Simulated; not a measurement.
# Ti6Hg2, a composed functional: a self-consistent calculation at fixed positions

Program: an electronic-structure code (development build), plane waves with its own PAW datasets. The cell is strained, with displaced atoms. It was generated, and needn't be a real material.

## Input

Lengths are in Å, energies in eV and positions fractional. Keys for the starting density, mixing and convergence are left out.

```yaml
crystal:
  lattice:
    - [8.216224, -0.005515, -0.065671]
    - [-0.002757, 4.142528, 0.010565]
    - [-0.032836, 0.010565, 4.109598]
  atoms:
    - { symbol: Ti, position: [0.990982, 0.55069, 0.469556] }
    - { symbol: Ti, position: [0.496978, 0.499338, 0.478575] }
    - { symbol: Ti, position: [0.249435, 0.956345, 0.544197] }
    - { symbol: Ti, position: [0.729999, 0.054769, 0.543772] }
    - { symbol: Ti, position: [0.298268, 0.519774, 0.987788] }
    - { symbol: Ti, position: [0.750828, 0.521672, 0.025623] }
    - { symbol: Hg, position: [0.022764, 0.992188, 0.992674] }
    - { symbol: Hg, position: [0.513985, 0.046963, 0.977763] }
kpoints:
  mp_grid: { grid: [3, 4, 5], shift: [0.0, 0.0, 0.0] }
magnetization:
  spin_polarized: false
scf:
  occupations: { method: methfessel_paxton, width: 0.063 }
  lower_state_search: "off"
hamiltonian:
  pseudopotentials: { kind: paw }
  xc: { exchange: r2scan, correlation: pbesol }
basis:
  ecutwfc: 500
```

## Result

- Free energy: -42729.4043 eV per cell, -5341.1755 eV per atom (its zero depends on the PAW datasets)
- Energy extrapolated to zero smearing: -42729.4049 eV per cell
- Valence electrons: 112
- k-points at the start of the run: 31
- Spin: not polarised

Electrons near each atom are the smooth valence density's integral over a sphere (radii in Å: Ti 1.40, Hg 1.40). The spheres may overlap, only waves up to 11 Å⁻¹ are summed, and the values aren't ionic charges.

| Atom | Electrons |
|---|---|
| Ti 1 | 10.81 |
| Ti 2 | 11.07 |
| Ti 3 | 10.95 |
| Ti 4 | 10.95 |
| Ti 5 | 11.00 |
| Ti 6 | 10.90 |
| Hg 7 | 18.90 |
| Hg 8 | 19.10 |

Long-wave Fourier components of the smooth valence density, as its integral over the cell times exp(-iG·r), in electrons:

| h k l | d, Å | Re | Im |
|---|---|---|---|
| 1 0 0 | 8.215 | -4.75 | -0.18 |
| 0 1 0 | 4.143 | 11.8 | 0.84 |
| 0 0 1 | 4.109 | 13.3 | 4.10 |
| 2 0 0 | 4.108 | 13.6 | -2.69 |
| 1 -1 0 | 3.701 | -2.82 | -9.45 |
| 1 0 -1 | 3.699 | -3.36 | 1.54 |
| 1 1 0 | 3.697 | 7.91 | 5.90 |
| 1 0 1 | 3.652 | 0.73 | -3.04 |
| 2 0 -1 | 2.929 | 9.58 | 2.41 |
| 0 1 1 | 2.925 | 11.7 | 5.89 |
| 2 -1 0 | 2.919 | 10.9 | -10.3 |
| 2 1 0 | 2.915 | 7.22 | -14.4 |
| 0 1 -1 | 2.910 | 9.48 | -11.5 |
| 2 0 1 | 2.882 | 11.1 | -3.96 |

This state isn't known to be the ground state.
